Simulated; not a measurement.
# NO3CH5, a composed functional: a self-consistent calculation at fixed positions

Program: an electronic-structure code (development build), plane waves with its own PAW datasets. The system is an isolated atom, molecule or cluster in a periodic box.

## Input

Lengths are in Å, energies in eV and positions fractional. Keys for the starting density, mixing and convergence are left out.

```yaml
crystal:
  lattice:
    - [11.702016, 0.0, 0.0]
    - [0.0, 13.878317, 0.0]
    - [0.0, 0.0, 11.184179]
  atoms:
    - { symbol: "N", position: [0.490071826, 0.423241243, 0.567216944] }
    - { symbol: O, position: [0.48862432, 0.378211884, 0.458981027] }
    - { symbol: O, position: [0.57076993, 0.494128151, 0.562345057] }
    - { symbol: C, position: [0.528894229, 0.57586408, 0.497544304] }
    - { symbol: O, position: [0.45029775, 0.62646959, 0.577057305] }
    - { symbol: H, position: [0.411189526, 0.453391663, 0.580465085] }
    - { symbol: H, position: [0.554878515, 0.338092402, 0.456794837] }
    - { symbol: H, position: [0.599030309, 0.621088044, 0.478802513] }
    - { symbol: H, position: [0.484384587, 0.554982599, 0.419534915] }
    - { symbol: H, position: [0.400969691, 0.661907598, 0.521262377] }
kpoints:
  mp_grid: { grid: [1, 1, 1], shift: [0, 0, 0] }
magnetization:
  spin_polarized: false
scf:
  occupations: { method: fermi_dirac }
hamiltonian:
  pseudopotentials: { kind: paw }
  xc:
    exchange: pbe
    correlation: pbe
    exx: { coeff: 0.465, omega: 0.283 }
basis:
  ecutwfc: 420
```

## Result

- Free energy: -2411.0397 eV per cell, -241.1040 eV per atom (its zero depends on the PAW datasets)
- Valence electrons: 32
- k-points at the start of the run: 1
- Spin: not polarised

Electrons near each atom are the smooth valence density's integral over a sphere (radii in Å: N 1.02, O 0.95, C 1.06, H 0.66). The spheres may overlap, only waves up to 11 Å⁻¹ are summed, and the values aren't ionic charges.

| Atom | Electrons |
|---|---|
| N 1 | 5.78 |
| O 2 | 6.08 |
| O 3 | 6.04 |
| C 4 | 4.89 |
| O 5 | 5.96 |
| H 6 | 0.96 |
| H 7 | 1.09 |
| H 8 | 0.94 |
| H 9 | 0.94 |
| H 10 | 1.03 |

Long-wave Fourier components of the smooth valence density, as its integral over the cell times exp(-iG·r), in electrons:

| h k l | d, Å | Re | Im |
|---|---|---|---|
| 0 1 0 | 13.878 | -25.7 | 0.06 |
| 1 0 0 | 11.702 | -29.7 | 0.46 |
| 0 0 1 | 11.184 | -28.9 | 5.38 |
| 1 1 0 | 8.946 | 24.6 | -0.77 |
| 1 -1 0 | 8.946 | 23.1 | -1.38 |
| 0 1 1 | 8.708 | 21.3 | -4.59 |
| 0 1 -1 | 8.708 | 25.2 | 4.76 |
| 1 0 1 | 8.085 | 27.1 | -5.39 |
| 1 0 -1 | 8.085 | 26.6 | 4.28 |
| 1 1 1 | 6.986 | -20.2 | 5.54 |
| 1 1 -1 | 6.986 | -24.1 | -4.21 |
| 1 -1 1 | 6.986 | -22.7 | 5.02 |
| 1 -1 -1 | 6.986 | -19.2 | -2.02 |
| 0 2 0 | 6.939 | 11.2 | 0.39 |

This state isn't known to be the ground state.
